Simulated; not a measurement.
# TmS2Rb, r2SCAN +U: a self-consistent calculation at fixed positions

Program: an electronic-structure code (development build), plane waves with its own PAW datasets. The cell is strained, with displaced atoms. It was generated, and needn't be a real material.

## Input

Lengths are in Å, energies in eV and positions fractional. Keys for the starting density, mixing and convergence are left out.

```yaml
crystal:
  lattice:
    - [2.065682, 3.427948, -0.041292]
    - [-2.202098, 3.506708, -0.083965]
    - [-2.075817, 1.058206, 7.516798]
  atoms:
    - { symbol: Tm, position: [0.466259, 0.014378, 0.497946] }
    - { symbol: S, position: [0.271336, 0.535485, 0.70868] }
    - { symbol: S, position: [0.73372, 0.493434, 0.287072] }
    - { symbol: Rb, position: [0.015419, 0.013247, 0.991995] }
kpoints:
  mp_grid: { grid: [5, 5, 3], shift: [0.0, 0.0, 0.5] }
magnetization:
  spin_polarized: false
scf:
  occupations: { method: fermi_dirac }
hamiltonian:
  pseudopotentials: { kind: paw }
  xc: r2scan
  hubbard: { projectors: atomic, sites: [{ species: Tm, l: f, u_eff: 4.05 }] }
basis:
  ecutwfc: 500
```

## Result

- Free energy: -18017.7741 eV per cell, -4504.4435 eV per atom (its zero depends on the PAW datasets)
- Energy extrapolated to zero smearing: -18017.7386 eV per cell
- Valence electrons: 44
- k-points at the start of the run: 38
- Spin: not polarised

Electrons near each atom are the smooth valence density's integral over a sphere (radii in Å: Tm 1.40, S 1.32, Rb 1.40). The spheres may overlap, only waves up to 11 Å⁻¹ are summed, and the values aren't ionic charges.

| Atom | Electrons |
|---|---|
| Tm 1 | 20.60 |
| S 2 | 5.35 |
| S 3 | 5.31 |
| Rb 4 | 7.50 |

Eigenvalues of the Hubbard occupation matrices (for one spin):

- Tm 1 4f: 0.17 1.00 1.00 1.00 1.00 1.00 1.00

Long-wave Fourier components of the smooth valence density, as its integral over the cell times exp(-iG·r), in electrons:

| h k l | d, Å | Re | Im |
|---|---|---|---|
| 0 0 1 | 7.554 | -16.1 | 0.08 |
| 0 0 2 | 3.777 | 16.2 | 0.81 |
| 0 1 1 | 3.625 | -11.2 | 1.09 |
| 0 1 0 | 3.550 | 15.1 | -1.33 |
| 1 0 0 | 3.528 | -12.4 | -4.06 |
| 1 1 0 | 3.442 | -10.1 | -3.10 |
| 1 0 -1 | 3.409 | 15.1 | 2.79 |
| 1 1 1 | 3.280 | 14.7 | 2.19 |
| 0 1 2 | 3.045 | 25.2 | -1.28 |
| 1 0 1 | 3.019 | 24.9 | 3.29 |
| 1 1 -1 | 3.003 | 24.3 | 0.17 |
| 0 1 -1 | 2.915 | -9.41 | 0.86 |
| 1 0 -2 | 2.808 | -8.33 | -3.67 |
| 1 1 2 | 2.706 | -9.91 | -2.57 |

This state isn't known to be the ground state.
